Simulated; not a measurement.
# RbO2Gd, HSE06: a self-consistent calculation at fixed positions

Program: an electronic-structure code (development build), plane waves with its own PAW datasets. The cell is a known structure type with other elements put in, at an estimated volume. It was generated, and needn't be a real material.

## Input

Lengths are in Å, energies in eV and positions fractional. Keys for the starting density, mixing and convergence are left out.

```yaml
crystal:
  lattice:
    - [1.770018, 3.065754, 0.0]
    - [-1.770018, 3.065754, 0.0]
    - [0.0, -2.043836, 6.657894]
  atoms:
    - { symbol: Rb, position: [0.0, 0.0, 0.0] }
    - { symbol: O, position: [0.223, 0.223, 0.669] }
    - { symbol: O, position: [0.777, 0.777, 0.331] }
    - { symbol: Gd, position: [0.5, 0.5, 0.5], spin: 7.0 }
kpoints:
  mp_grid: { grid: [4, 4, 2], shift: [0, 0, 0] }
magnetization:
  spin_polarized: true
scf:
  occupations: { method: cold, width: 0.1892 }
hamiltonian:
  pseudopotentials: { kind: paw }
  xc: hse06
basis:
  ecutwfc: 420
```

## Result

The hybrid ran on the mesh above. Its free energy and density were then corrected to a 6×6×3 mesh, by adding the change that a PBE run showed between the two meshes.

- Free energy: -13744.7449 eV per cell, -3436.1862 eV per atom (its zero depends on the PAW datasets)
- Valence electrons: 39
- k-points at the start of the run: 14
- Spin: collinear
- Total spin moment of the cell: about 7.0 μB

Electrons near each atom are the smooth valence density's integral over a sphere (radii in Å: Rb 1.40, O 0.95, Gd 1.40). The spheres may overlap, only waves up to 11 Å⁻¹ are summed, and the values aren't ionic charges. The spin moments are the program's own, from other spheres that don't overlap.

| Atom | Electrons | Spin moment, μB |
|---|---|---|
| Rb 1 | 7.50 | 0.00 |
| O 2 | 5.70 | -0.02 |
| O 3 | 5.70 | -0.02 |
| Gd 4 | 15.79 | 6.88 |

Long-wave Fourier components of the smooth valence density, as its integral over the cell times exp(-iG·r), in electrons:

| h k l | d, Å | Re | Im |
|---|---|---|---|
| 0 0 1 | 6.658 | -14.0 | 0.00 |
| 0 0 2 | 3.329 | 10.8 | 0.00 |
| 0 1 0 | 3.030 | -4.67 | 0.00 |
| 1 0 0 | 3.030 | -4.67 | 0.00 |
| 1 1 -1 | 3.030 | -4.67 | 0.00 |
| 0 1 -1 | 2.931 | 5.67 | 0.00 |
| 1 0 -1 | 2.931 | 5.67 | 0.00 |
| 1 1 0 | 2.931 | 5.67 | 0.00 |
| 0 1 1 | 2.613 | 19.1 | 0.00 |
| 1 0 1 | 2.613 | 19.1 | 0.00 |
| 1 1 -2 | 2.613 | 19.1 | 0.00 |
| 0 1 -2 | 2.432 | 0.23 | 0.00 |
| 1 0 -2 | 2.432 | 0.23 | 0.00 |
| 1 1 1 | 2.432 | 0.23 | 0.00 |

This state isn't known to be the ground state.
